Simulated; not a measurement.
# ErO6RuBa2, a composed functional: a self-consistent calculation at fixed positions

Program: an electronic-structure code (development build), plane waves with its own PAW datasets. The cell is a known structure type with other elements put in, at an estimated volume. It was generated, and needn't be a real material.

## Input

Lengths are in Å, energies in eV and positions fractional. Keys for the starting density, mixing and convergence are left out.

```yaml
crystal:
  lattice:
    - [0.0, 4.087491, 4.087491]
    - [4.087491, 0.0, 4.087491]
    - [4.087491, 4.087491, 0.0]
  atoms:
    - { symbol: Er, position: [0.0, 0.0, 0.0] }
    - { symbol: O, position: [0.7369, 0.2631, 0.2631] }
    - { symbol: O, position: [0.2631, 0.7369, 0.2631] }
    - { symbol: O, position: [0.2631, 0.7369, 0.7369] }
    - { symbol: O, position: [0.7369, 0.2631, 0.7369] }
    - { symbol: O, position: [0.2631, 0.2631, 0.7369] }
    - { symbol: O, position: [0.7369, 0.7369, 0.2631] }
    - { symbol: Ru, position: [0.5, 0.5, 0.5] }
    - { symbol: Ba, position: [0.25, 0.25, 0.25] }
    - { symbol: Ba, position: [0.75, 0.75, 0.75] }
kpoints:
  mp_grid: { grid: [4, 4, 4], shift: [0.0, 0.0, 0.0] }
magnetization:
  spin_polarized: false
scf:
  occupations: { method: fermi_dirac }
  lower_state_search: "off"
hamiltonian:
  pseudopotentials: { kind: paw }
  xc: { exchange: { rpw86: 0.23, b88: 0.77 }, correlation: pbe }
basis:
  ecutwfc: 420
```

## Result

- Free energy: -33415.5110 eV per cell, -3341.5511 eV per atom (its zero depends on the PAW datasets)
- Energy extrapolated to zero smearing: -33415.2233 eV per cell
- Valence electrons: 94
- k-points at the start of the run: 8
- Spin: not polarised

Electrons near each atom are the smooth valence density's integral over a sphere (radii in Å: Er 1.40, O 0.95, Ru 1.40, Ba 1.40). The spheres may overlap, only waves up to 11 Å⁻¹ are summed, and the values aren't ionic charges.

| Atom | Electrons |
|---|---|
| Er 1 | 20.54 |
| O 2 | 5.71 |
| O 3 | 5.71 |
| O 4 | 5.71 |
| O 5 | 5.71 |
| O 6 | 5.71 |
| O 7 | 5.71 |
| Ru 8 | 16.09 |
| Ba 9 | 7.41 |
| Ba 10 | 7.41 |

Long-wave Fourier components of the smooth valence density, as its integral over the cell times exp(-iG·r), in electrons:

| h k l | d, Å | Re | Im |
|---|---|---|---|
| 0 0 1 | 4.720 | 2.84 | 0.00 |
| 0 1 0 | 4.720 | 2.84 | 0.00 |
| 1 0 0 | 4.720 | 2.84 | 0.00 |
| 1 1 1 | 4.720 | 2.84 | 0.00 |
| 0 1 1 | 4.088 | 28.6 | 0.00 |
| 1 0 1 | 4.088 | 28.6 | 0.00 |
| 1 1 0 | 4.088 | 28.6 | 0.00 |
| 0 1 -1 | 2.890 | 21.1 | 0.00 |
| 1 0 -1 | 2.890 | 21.1 | 0.00 |
| 1 1 2 | 2.890 | 21.1 | 0.00 |
| 1 2 1 | 2.890 | 21.1 | 0.00 |
| 1 -1 0 | 2.890 | 21.1 | 0.00 |
| 2 1 1 | 2.890 | 21.1 | 0.00 |
| 0 1 2 | 2.465 | 5.45 | 0.00 |

This state isn't known to be the ground state.
